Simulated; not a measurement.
# PdI2Cs2Br4, RPBE: a self-consistent calculation at fixed positions

Program: an electronic-structure code (development build), plane waves with its own PAW datasets. The cell matches entry 1535198 of the Crystallography Open Database, at 1.000 times its volume per atom.

## Input

Lengths are in Å, energies in eV and positions fractional. Keys for the starting density, mixing and convergence are left out.

```yaml
crystal:
  lattice:
    - [-4.24550283, 4.24550283, 4.54340214]
    - [4.24550283, -4.24550283, 4.54340214]
    - [4.24550283, 4.24550283, -4.54340214]
  atoms:
    - { symbol: Pd, position: [0.0, 0.0, 0.0] }
    - { symbol: I, position: [0.34815, 0.34815, 0.0] }
    - { symbol: I, position: [0.65185, 0.65185, 0.0] }
    - { symbol: Cs, position: [0.75, 0.25, 0.5] }
    - { symbol: Cs, position: [0.25, 0.75, 0.5] }
    - { symbol: Br, position: [0.20356, 0.20356, 0.40712] }
    - { symbol: Br, position: [0.20356, 0.79644, 0.0] }
    - { symbol: Br, position: [0.79644, 0.79644, 0.59288] }
    - { symbol: Br, position: [0.79644, 0.20356, 0.0] }
kpoints:
  mp_grid: { grid: [3, 3, 3], shift: [0.0, 0.0, 0.0] }
magnetization:
  spin_polarized: false
scf:
  occupations: { method: gaussian, width: 0.01 }
  lower_state_search: "off"
hamiltonian:
  pseudopotentials: { kind: paw }
  xc: rpbe
basis:
  ecutwfc: 420
```

## Result

- Free energy: -44551.6170 eV per cell, -4950.1797 eV per atom (its zero depends on the PAW datasets)
- Energy extrapolated to zero smearing: -44551.6170 eV per cell
- Valence electrons: 98
- k-points at the start of the run: 6
- Spin: not polarised

Electrons near each atom are the smooth valence density's integral over a sphere (radii in Å: Pd 1.40, I 1.40, Cs 1.40, Br 1.40). The spheres may overlap, only waves up to 11 Å⁻¹ are summed, and the values aren't ionic charges.

| Atom | Electrons |
|---|---|
| Pd 1 | 17.34 |
| I 2 | 15.04 |
| I 3 | 15.04 |
| Cs 4 | 6.70 |
| Cs 5 | 6.70 |
| Br 6 | 6.12 |
| Br 7 | 6.12 |
| Br 8 | 6.12 |
| Br 9 | 6.12 |

Long-wave Fourier components of the smooth valence density, as its integral over the cell times exp(-iG·r), in electrons:

| h k l | d, Å | Re | Im |
|---|---|---|---|
| 0 1 0 | 6.204 | 5.57 | 0.00 |
| 0 1 -1 | 6.204 | 5.57 | 0.00 |
| 1 0 0 | 6.204 | 5.57 | 0.00 |
| 1 0 -1 | 6.204 | 5.57 | 0.00 |
| 0 0 1 | 6.004 | 34.0 | 0.00 |
| 1 -1 0 | 6.004 | 34.0 | 0.00 |
| 1 1 -1 | 4.543 | 14.3 | 0.00 |
| 1 -1 1 | 4.245 | 34.3 | 0.00 |
| 1 -1 -1 | 4.245 | 34.3 | 0.00 |
| 0 2 -1 | 3.623 | 14.8 | 0.00 |
| 1 1 0 | 3.623 | 14.8 | 0.00 |
| 1 1 -2 | 3.623 | 14.8 | 0.00 |
| 2 0 -1 | 3.623 | 14.8 | 0.00 |
| 0 1 1 | 3.504 | -3.86 | 0.00 |

This state isn't known to be the ground state.
